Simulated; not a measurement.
# Gd3Br3Ga, PBE: a self-consistent calculation at fixed positions

Program: an electronic-structure code (development build), plane waves with its own PAW datasets. The cell is a known structure type with other elements put in, then strained and with its atoms displaced. It was generated, and needn't be a real material.

## Input

Lengths are in Å, energies in eV and positions fractional. Keys for the starting density, mixing and convergence are left out.

```yaml
crystal:
  lattice:
    - [6.015016, -0.033728, 0.016104]
    - [-0.033728, 5.891976, 0.031317]
    - [0.016104, 0.031317, 5.848876]
  atoms:
    - { symbol: Gd, position: [0.512055, 0.536176, 0.047586] }
    - { symbol: Gd, position: [0.981505, 0.484394, 0.470083] }
    - { symbol: Gd, position: [0.51801, 0.022043, 0.518501] }
    - { symbol: Br, position: [0.50804, 0.025319, 0.998849] }
    - { symbol: Br, position: [0.999597, 0.453946, 0.012711] }
    - { symbol: Br, position: [0.992674, 0.959816, 0.489882] }
    - { symbol: Ga, position: [0.485416, 0.486932, 0.500208] }
kpoints:
  mp_grid: { grid: [3, 3, 3], shift: [0.5, 0.5, 0.5] }
magnetization:
  spin_polarized: true
scf:
  occupations: { method: fermi_dirac }
hamiltonian:
  pseudopotentials: { kind: paw }
  xc: pbe
basis:
  ecutwfc: 420
```

## Result

- Free energy: -40137.6301 eV per cell, -5733.9472 eV per atom (its zero depends on the PAW datasets)
- Energy extrapolated to zero smearing: -40137.4872 eV per cell
- Valence electrons: 88
- k-points at the start of the run: 14
- Spin: collinear
- Total spin moment of the cell: about 6.9 μB

Electrons near each atom are the smooth valence density's integral over a sphere (radii in Å: Gd 1.40, Br 1.40, Ga 1.40). The spheres may overlap, only waves up to 11 Å⁻¹ are summed, and the values aren't ionic charges. The spin moments are the program's own, from other spheres that don't overlap.

| Atom | Electrons | Spin moment, μB |
|---|---|---|
| Gd 1 | 15.76 | 6.78 |
| Gd 2 | 15.77 | 6.77 |
| Gd 3 | 15.76 | -6.81 |
| Br 4 | 6.18 | 0.00 |
| Br 5 | 6.18 | -0.02 |
| Br 6 | 6.17 | 0.00 |
| Ga 7 | 12.23 | -0.02 |

Long-wave Fourier components of the smooth valence density, as its integral over the cell times exp(-iG·r), in electrons:

| h k l | d, Å | Re | Im |
|---|---|---|---|
| 1 0 0 | 6.015 | -21.5 | 4.14 |
| 0 1 0 | 5.891 | -21.1 | -2.23 |
| 0 0 1 | 5.849 | -21.7 | -6.32 |
| 1 -1 0 | 4.233 | -6.78 | 1.35 |
| 1 0 1 | 4.205 | -5.53 | -1.82 |
| 1 1 0 | 4.185 | -6.61 | -0.62 |
| 1 0 -1 | 4.181 | -6.35 | -0.24 |
| 0 1 1 | 4.173 | -4.75 | 11.5 |
| 0 1 -1 | 4.129 | -6.29 | -4.14 |
| 1 -1 -1 | 3.435 | 13.1 | 5.92 |
| 1 -1 1 | 3.423 | 14.2 | 0.92 |
| 1 1 1 | 3.422 | 11.1 | -9.19 |
| 1 1 -1 | 3.385 | 14.7 | -4.37 |
| 2 0 0 | 3.007 | 48.3 | 0.03 |

This state isn't known to be the ground state.
